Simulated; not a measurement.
# Eu2Si2K2S8, PBE: a self-consistent calculation at fixed positions

Program: an electronic-structure code (development build), plane waves with its own PAW datasets. The cell is a slab in vacuum. It was generated, and needn't be a real material.

## Input

Lengths are in Å, energies in eV and positions fractional. Keys for the starting density, mixing and convergence are left out.

```yaml
crystal:
  lattice:
    - [8.952975, 0.0, 0.0]
    - [-2.285036, 8.626473, 0.0]
    - [0.0, 0.0, 16.368233]
  atoms:
    - { symbol: Eu, position: [0.465854, 0.120455, 0.053038] }
    - { symbol: Eu, position: [0.600927, 0.626037, 0.057009] }
    - { symbol: Si, position: [0.437134, 0.863918, 0.193939] }
    - { symbol: Si, position: [0.781018, 0.375791, 0.185247] }
    - { symbol: K, position: [0.960034, 0.096655, 0.052446] }
    - { symbol: K, position: [0.090394, 0.627148, 0.041315] }
    - { symbol: S, position: [0.817298, 0.636143, 0.196223] }
    - { symbol: S, position: [0.317949, 0.368511, 0.038114] }
    - { symbol: S, position: [0.730895, 0.352985, 0.048273] }
    - { symbol: S, position: [0.399358, 0.610127, 0.200546] }
    - { symbol: S, position: [0.246389, 0.942257, 0.145032] }
    - { symbol: S, position: [0.980977, 0.334515, 0.231736] }
    - { symbol: S, position: [0.562757, 0.289866, 0.214783] }
    - { symbol: S, position: [0.631694, 0.892992, 0.120689] }
kpoints:
  mp_grid: { grid: [2, 2, 1], shift: [0.0, 0.5, 0.0] }
magnetization:
  spin_polarized: false
scf:
  occupations: { method: fermi_dirac }
  lower_state_search: "off"
hamiltonian:
  pseudopotentials: { kind: paw }
  xc: pbe
basis:
  ecutwfc: 420
```

## Result

- Free energy: -29093.3635 eV per cell, -2078.0974 eV per atom (its zero depends on the PAW datasets)
- Energy extrapolated to zero smearing: -29092.4594 eV per cell
- Valence electrons: 108
- k-points at the start of the run: 2
- Spin: not polarised

Electrons near each atom are the smooth valence density's integral over a sphere (radii in Å: Eu 1.40, Si 1.40, K 1.40, S 1.32). The spheres may overlap, only waves up to 11 Å⁻¹ are summed, and the values aren't ionic charges.

| Atom | Electrons |
|---|---|
| Eu 1 | 14.74 |
| Eu 2 | 14.74 |
| Si 3 | 3.65 |
| Si 4 | 4.15 |
| K 5 | 7.79 |
| K 6 | 7.79 |
| S 7 | 5.19 |
| S 8 | 5.15 |
| S 9 | 5.38 |
| S 10 | 5.18 |
| S 11 | 5.38 |
| S 12 | 5.28 |
| S 13 | 5.42 |
| S 14 | 5.53 |

Long-wave Fourier components of the smooth valence density, as the integral over the cell of the density times exp(-iG·r), in electrons:

| h k l | d, Å | Re | Im |
|---|---|---|---|
| 0 0 1 | 16.368 | 75.1 | -58.3 |
| 1 0 0 | 8.655 | -23.6 | 8.99 |
| 0 1 0 | 8.627 | -8.89 | -4.22 |
| 0 0 2 | 8.184 | 21.3 | -59.8 |
| 1 0 1 | 7.651 | -12.4 | 16.6 |
| 1 0 -1 | 7.651 | -25.5 | -6.81 |
| 0 1 1 | 7.631 | -3.18 | 3.25 |
| 0 1 -1 | 7.631 | -2.40 | -8.40 |
| 1 -1 0 | 7.083 | -2.77 | -8.56 |
| 1 -1 1 | 6.501 | -1.71 | -2.58 |
| 1 -1 -1 | 6.501 | 5.45 | -12.1 |
| 1 0 2 | 5.946 | -2.83 | 15.1 |
| 1 0 -2 | 5.946 | -14.2 | -17.5 |
| 0 1 2 | 5.937 | 6.24 | -3.69 |

This state isn't known to be the ground state. Spin polarisation was switched off, and a magnetic state may lie much lower.
